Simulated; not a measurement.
# O6Sc2ReYb, a composed functional: a self-consistent calculation at fixed positions

Program: an electronic-structure code (development build), plane waves with its own PAW datasets. The cell is a known structure type with other elements put in, at an estimated volume. It was generated, and needn't be a real material.

## Input

Lengths are in Å, energies in eV and positions fractional. Keys for the starting density, mixing and convergence are left out.

```yaml
crystal:
  lattice:
    - [0.0, 3.80422894, 3.80422894]
    - [3.80422894, 0.0, 3.80422894]
    - [3.80422894, 3.80422894, 0.0]
  atoms:
    - { symbol: O, position: [0.75, 0.25, 0.25] }
    - { symbol: O, position: [0.25, 0.75, 0.25] }
    - { symbol: O, position: [0.25, 0.75, 0.75] }
    - { symbol: O, position: [0.75, 0.25, 0.75] }
    - { symbol: O, position: [0.25, 0.25, 0.75] }
    - { symbol: O, position: [0.75, 0.75, 0.25] }
    - { symbol: Sc, position: [0.25, 0.25, 0.25] }
    - { symbol: Sc, position: [0.75, 0.75, 0.75] }
    - { symbol: Re, position: [0.0, 0.0, 0.0] }
    - { symbol: Yb, position: [0.5, 0.5, 0.5] }
kpoints:
  mp_grid: { grid: [4, 4, 4], shift: [0.0, 0.0, 0.0] }
magnetization:
  spin_polarized: false
scf:
  occupations: { method: fermi_dirac, width: 0.0153 }
  lower_state_search: "off"
hamiltonian:
  pseudopotentials: { kind: paw }
  xc: { exchange: { rpbe: 0.88, b88: 0.12 }, correlation: pbe }
basis:
  ecutwfc: 420
```

## Result

- Free energy: -32388.8295 eV per cell, -3238.8829 eV per atom (its zero depends on the PAW datasets)
- Energy extrapolated to zero smearing: -32388.8265 eV per cell
- Valence electrons: 97
- k-points at the start of the run: 8
- Spin: not polarised

Electrons near each atom are the smooth valence density's integral over a sphere (radii in Å: O 0.95, Sc 1.40, Re 1.40, Yb 1.40). The spheres may overlap, only waves up to 11 Å⁻¹ are summed, and the values aren't ionic charges.

| Atom | Electrons |
|---|---|
| O 1 | 5.87 |
| O 2 | 5.87 |
| O 3 | 5.87 |
| O 4 | 5.87 |
| O 5 | 5.87 |
| O 6 | 5.87 |
| Sc 7 | 9.26 |
| Sc 8 | 9.26 |
| Re 9 | 15.17 |
| Yb 10 | 24.30 |

Long-wave Fourier components of the smooth valence density, as its integral over the cell times exp(-iG·r), in electrons:

| h k l | d, Å | Re | Im |
|---|---|---|---|
| 0 0 1 | 4.393 | -8.78 | 0.00 |
| 0 1 0 | 4.393 | -8.78 | 0.00 |
| 1 0 0 | 4.393 | -8.78 | 0.00 |
| 1 1 1 | 4.393 | -8.78 | 0.00 |
| 0 1 1 | 3.804 | 23.9 | 0.00 |
| 1 0 1 | 3.804 | 23.9 | 0.00 |
| 1 1 0 | 3.804 | 23.9 | 0.00 |
| 0 1 -1 | 2.690 | 25.7 | 0.00 |
| 1 0 -1 | 2.690 | 25.7 | 0.00 |
| 1 1 2 | 2.690 | 25.7 | 0.00 |
| 1 2 1 | 2.690 | 25.7 | 0.00 |
| 1 -1 0 | 2.690 | 25.7 | 0.00 |
| 2 1 1 | 2.690 | 25.7 | 0.00 |
| 0 1 2 | 2.294 | -7.69 | 0.00 |

This state isn't known to be the ground state.
